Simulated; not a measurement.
# Yb2B4C4, r2SCAN: a self-consistent calculation at fixed positions

Program: an electronic-structure code (development build), plane waves with its own PAW datasets. The cell is a known structure type with other elements put in, at an estimated volume. It was generated, and needn't be a real material.

## Input

Lengths are in Å, energies in eV and positions fractional. Keys for the starting density, mixing and convergence are left out.

```yaml
crystal:
  lattice:
    - [5.27146775, 0.0, 0.0]
    - [0.0, 5.27146775, 0.0]
    - [0.0, 0.0, 3.50911668]
  atoms:
    - { symbol: Yb, position: [0.0, 0.0, 0.0] }
    - { symbol: Yb, position: [0.5, 0.5, 0.0] }
    - { symbol: B, position: [0.3633, 0.8633, 0.5] }
    - { symbol: B, position: [0.1367, 0.3633, 0.5] }
    - { symbol: B, position: [0.6367, 0.1367, 0.5] }
    - { symbol: B, position: [0.8633, 0.6367, 0.5] }
    - { symbol: C, position: [0.1636, 0.6636, 0.5] }
    - { symbol: C, position: [0.3364, 0.1636, 0.5] }
    - { symbol: C, position: [0.8364, 0.3364, 0.5] }
    - { symbol: C, position: [0.6636, 0.8364, 0.5] }
kpoints:
  mp_grid: { grid: [4, 4, 5], shift: [0.5, 0.5, 0.0] }
magnetization:
  spin_polarized: false
scf:
  occupations: { method: fermi_dirac, width: 0.0149 }
  lower_state_search: standard
hamiltonian:
  pseudopotentials: { kind: paw }
  xc: r2scan
basis:
  ecutwfc: 500
```

## Result

- Free energy: -29249.4789 eV per cell, -2924.9479 eV per atom (its zero depends on the PAW datasets)
- Energy extrapolated to zero smearing: -29249.4769 eV per cell
- Valence electrons: 76
- k-points at the start of the run: 9
- Spin: not polarised

Electrons near each atom are the smooth valence density's integral over a sphere (radii in Å: Yb 1.40, B 1.15, C 1.06). The spheres may overlap, only waves up to 11 Å⁻¹ are summed, and the values aren't ionic charges.

| Atom | Electrons |
|---|---|
| Yb 1 | 22.20 |
| Yb 2 | 22.20 |
| B 3 | 3.95 |
| B 4 | 3.95 |
| B 5 | 3.95 |
| B 6 | 3.95 |
| C 7 | 4.42 |
| C 8 | 4.42 |
| C 9 | 4.42 |
| C 10 | 4.42 |

Long-wave Fourier components of the smooth valence density, as its integral over the cell times exp(-iG·r), in electrons:

| h k l | d, Å | Re | Im |
|---|---|---|---|
| 1 1 0 | 3.728 | 30.6 | 0.00 |
| 1 -1 0 | 3.728 | 30.6 | 0.00 |
| 0 0 1 | 3.509 | 17.8 | 0.00 |
| 0 2 0 | 2.636 | 25.4 | 0.00 |
| 2 0 0 | 2.636 | 25.4 | 0.00 |
| 1 1 1 | 2.555 | 33.5 | 0.00 |
| 1 1 -1 | 2.555 | 33.5 | 0.00 |
| 1 -1 1 | 2.555 | 33.5 | 0.00 |
| 1 -1 -1 | 2.555 | 33.5 | 0.00 |
| 1 2 0 | 2.357 | -2.87 | 0.00 |
| 1 -2 0 | 2.357 | 2.87 | 0.00 |
| 2 1 0 | 2.357 | 2.87 | 0.00 |
| 2 -1 0 | 2.357 | -2.87 | 0.00 |
| 0 2 1 | 2.107 | 28.4 | 0.00 |

This state isn't known to be the ground state.
